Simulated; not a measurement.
# TlEr3Si, HSE06: a self-consistent calculation at fixed positions

Program: an electronic-structure code (development build), plane waves with its own PAW datasets. The cell is a known structure type with other elements put in, at an estimated volume. It was generated, and needn't be a real material.

## Input

Lengths are in Å, energies in eV and positions fractional. Keys for the starting density, mixing and convergence are left out.

```yaml
crystal:
  lattice:
    - [4.83896, 0.0, 0.0]
    - [0.0, 4.83896, 0.0]
    - [0.0, 0.0, 4.83896]
  atoms:
    - { symbol: Tl, position: [0.0, 0.0, 0.0] }
    - { symbol: Er, position: [0.0, 0.5, 0.5] }
    - { symbol: Er, position: [0.5, 0.0, 0.5] }
    - { symbol: Er, position: [0.5, 0.5, 0.0] }
    - { symbol: Si, position: [0.5, 0.5, 0.5] }
kpoints:
  mp_grid: { grid: [2, 2, 2], shift: [0, 0, 0] }
magnetization:
  spin_polarized: false
scf:
  occupations: { method: gaussian, width: 0.0122 }
hamiltonian:
  pseudopotentials: { kind: paw }
  xc: hse06
basis:
  ecutwfc: 420
```

## Result

The hybrid ran on the mesh above. Its free energy and density were then corrected to a 4×4×4 mesh, by adding the change that a PBE run showed between the two meshes.

- Free energy: -48332.4465 eV per cell, -9666.4893 eV per atom (its zero depends on the PAW datasets)
- Valence electrons: 83
- Spin: not polarised

Electrons near each atom are the smooth valence density's integral over a sphere (radii in Å: Tl 1.40, Er 1.40, Si 1.40). The spheres may overlap, only waves up to 11 Å⁻¹ are summed, and the values aren't ionic charges.

| Atom | Electrons |
|---|---|
| Tl 1 | 11.41 |
| Er 2 | 20.36 |
| Er 3 | 20.36 |
| Er 4 | 20.36 |
| Si 5 | 4.42 |

Long-wave Fourier components of the smooth valence density, as its integral over the cell times exp(-iG·r), in electrons:

| h k l | d, Å | Re | Im |
|---|---|---|---|
| 0 0 1 | 4.839 | -10.9 | 0.00 |
| 0 1 0 | 4.839 | -10.9 | 0.00 |
| 1 0 0 | 4.839 | -10.9 | 0.00 |
| 0 1 1 | 3.422 | -6.21 | 0.00 |
| 0 1 -1 | 3.422 | -6.12 | 0.00 |
| 1 0 1 | 3.422 | -6.12 | 0.00 |
| 1 0 -1 | 3.422 | -6.21 | 0.00 |
| 1 1 0 | 3.422 | -6.12 | 0.00 |
| 1 -1 0 | 3.422 | -6.21 | 0.00 |
| 1 1 1 | 2.794 | 47.1 | 0.00 |
| 1 1 -1 | 2.794 | 47.1 | 0.00 |
| 1 -1 1 | 2.794 | 47.1 | 0.00 |
| 1 -1 -1 | 2.794 | 47.1 | 0.00 |
| 0 0 2 | 2.420 | 43.2 | 0.00 |

A later search on this cell and these settings reached a state 335 meV per atom lower, so the state above isn't the ground state.
